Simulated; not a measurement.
# Au2Ag2, r2SCAN: a self-consistent calculation at fixed positions

Program: an electronic-structure code (development build), plane waves with its own PAW datasets. The cell is a known structure type with other elements put in, at an estimated volume, with no exact symmetry. It was generated, and needn't be a real material.

## Input

Lengths are in Å, energies in eV and positions fractional. Keys for the starting density, mixing and convergence are left out.

```yaml
crystal:
  lattice:
    - [2.97804585, 0.00110127, -0.00411938]
    - [0.00142953, 3.77706672, 0.0232341]
    - [-0.00907764, 0.03944012, 6.41357847]
  atoms:
    - { symbol: Au, position: [0.489939, 0.510891, 0.774657] }
    - { symbol: Ag, position: [0.507392, 0.001248, 0.539173] }
    - { symbol: Ag, position: [0.991809, 0.504604, 0.468012] }
    - { symbol: Au, position: [0.994928, 0.001025, 0.219575] }
kpoints:
  mp_grid: { grid: [6, 5, 3], shift: [0.0, 0.0, 0.5] }
magnetization:
  spin_polarized: false
scf:
  occupations: { method: gaussian, width: 0.0171 }
  lower_state_search: "off"
hamiltonian:
  pseudopotentials: { kind: paw }
  xc: r2scan
basis:
  ecutwfc: 500
```

## Result

- Free energy: -41529.5449 eV per cell, -10382.3862 eV per atom (its zero depends on the PAW datasets)
- Energy extrapolated to zero smearing: -41529.5449 eV per cell
- Valence electrons: 76
- k-points at the start of the run: 46
- Spin: not polarised

Electrons near each atom are the smooth valence density's integral over a sphere (radii in Å: Au 1.40, Ag 1.40). The spheres may overlap, only waves up to 11 Å⁻¹ are summed, and the values aren't ionic charges.

| Atom | Electrons |
|---|---|
| Au 1 | 18.18 |
| Ag 2 | 19.03 |
| Ag 3 | 19.03 |
| Au 4 | 18.07 |

Long-wave Fourier components of the smooth valence density, as its integral over the cell times exp(-iG·r), in electrons:

| h k l | d, Å | Re | Im |
|---|---|---|---|
| 0 0 1 | 6.413 | -27.7 | 0.86 |
| 0 1 0 | 3.777 | 0.04 | 1.17 |
| 0 1 1 | 3.272 | -0.25 | -19.0 |
| 0 1 -1 | 3.237 | 1.40 | 18.6 |
| 0 0 2 | 3.207 | 0.39 | -1.93 |
| 1 0 0 | 2.978 | 0.01 | 0.87 |
| 1 0 -1 | 2.704 | -0.71 | 24.9 |
| 1 0 1 | 2.698 | 1.25 | -27.1 |
| 0 1 2 | 2.459 | -0.58 | -15.9 |
| 0 1 -2 | 2.430 | 0.17 | 14.9 |
| 1 1 0 | 2.339 | -2.30 | 0.50 |
| 1 -1 0 | 2.338 | -2.36 | 1.10 |
| 1 -1 -1 | 2.203 | 22.2 | 1.05 |
| 1 1 1 | 2.202 | 21.3 | -0.62 |

This state isn't known to be the ground state.
